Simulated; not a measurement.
# TlCs2Cl6Mo, r2SCAN: a self-consistent calculation at fixed positions

Program: an electronic-structure code (development build), plane waves with its own PAW datasets. The cell is a known structure type with other elements put in, at an estimated volume. It was generated, and needn't be a real material.

## Input

Lengths are in Å, energies in eV and positions fractional. Keys for the starting density, mixing and convergence are left out.

```yaml
crystal:
  lattice:
    - [0.0, 5.333604, 5.333604]
    - [5.333604, 0.0, 5.333604]
    - [5.333604, 5.333604, 0.0]
  atoms:
    - { symbol: Tl, position: [0.5, 0.5, 0.5] }
    - { symbol: Cs, position: [0.25, 0.25, 0.25] }
    - { symbol: Cs, position: [0.75, 0.75, 0.75] }
    - { symbol: Cl, position: [0.782, 0.218, 0.218] }
    - { symbol: Cl, position: [0.218, 0.782, 0.218] }
    - { symbol: Cl, position: [0.218, 0.782, 0.782] }
    - { symbol: Cl, position: [0.782, 0.218, 0.782] }
    - { symbol: Cl, position: [0.218, 0.218, 0.782] }
    - { symbol: Cl, position: [0.782, 0.782, 0.218] }
    - { symbol: Mo, position: [0.0, 0.0, 0.0] }
kpoints:
  mp_grid: { grid: [3, 3, 3], shift: [0.0, 0.0, 0.0] }
magnetization:
  spin_polarized: false
scf:
  occupations: { method: fermi_dirac }
  lower_state_search: "off"
hamiltonian:
  pseudopotentials: { kind: paw }
  xc: r2scan
basis:
  ecutwfc: 500
```

## Result

- Free energy: -34313.9954 eV per cell, -3431.3995 eV per atom (its zero depends on the PAW datasets)
- Energy extrapolated to zero smearing: -34313.8140 eV per cell
- Valence electrons: 87
- k-points at the start of the run: 4
- Spin: not polarised

Electrons near each atom are the smooth valence density's integral over a sphere (radii in Å: Tl 1.40, Cs 1.40, Cl 1.28, Mo 1.40). The spheres may overlap, only waves up to 11 Å⁻¹ are summed, and the values aren't ionic charges.

| Atom | Electrons |
|---|---|
| Tl 1 | 11.17 |
| Cs 2 | 6.67 |
| Cs 3 | 6.67 |
| Cl 4 | 6.32 |
| Cl 5 | 6.32 |
| Cl 6 | 6.32 |
| Cl 7 | 6.32 |
| Cl 8 | 6.32 |
| Cl 9 | 6.32 |
| Mo 10 | 12.93 |

Long-wave Fourier components of the smooth valence density, as its integral over the cell times exp(-iG·r), in electrons:

| h k l | d, Å | Re | Im |
|---|---|---|---|
| 0 0 1 | 6.159 | 8.18 | 0.00 |
| 0 1 0 | 6.159 | 8.18 | 0.00 |
| 1 0 0 | 6.159 | 8.18 | 0.00 |
| 1 1 1 | 6.159 | 8.18 | 0.00 |
| 0 1 1 | 5.334 | 21.7 | 0.00 |
| 1 0 1 | 5.334 | 21.7 | 0.00 |
| 1 1 0 | 5.334 | 21.7 | 0.00 |
| 0 1 -1 | 3.771 | 18.6 | 0.00 |
| 1 0 -1 | 3.771 | 18.6 | 0.00 |
| 1 1 2 | 3.771 | 18.6 | 0.00 |
| 1 2 1 | 3.771 | 18.6 | 0.00 |
| 1 -1 0 | 3.771 | 18.6 | 0.00 |
| 2 1 1 | 3.771 | 18.6 | 0.00 |
| 0 1 2 | 3.216 | -0.58 | 0.00 |

This state isn't known to be the ground state.
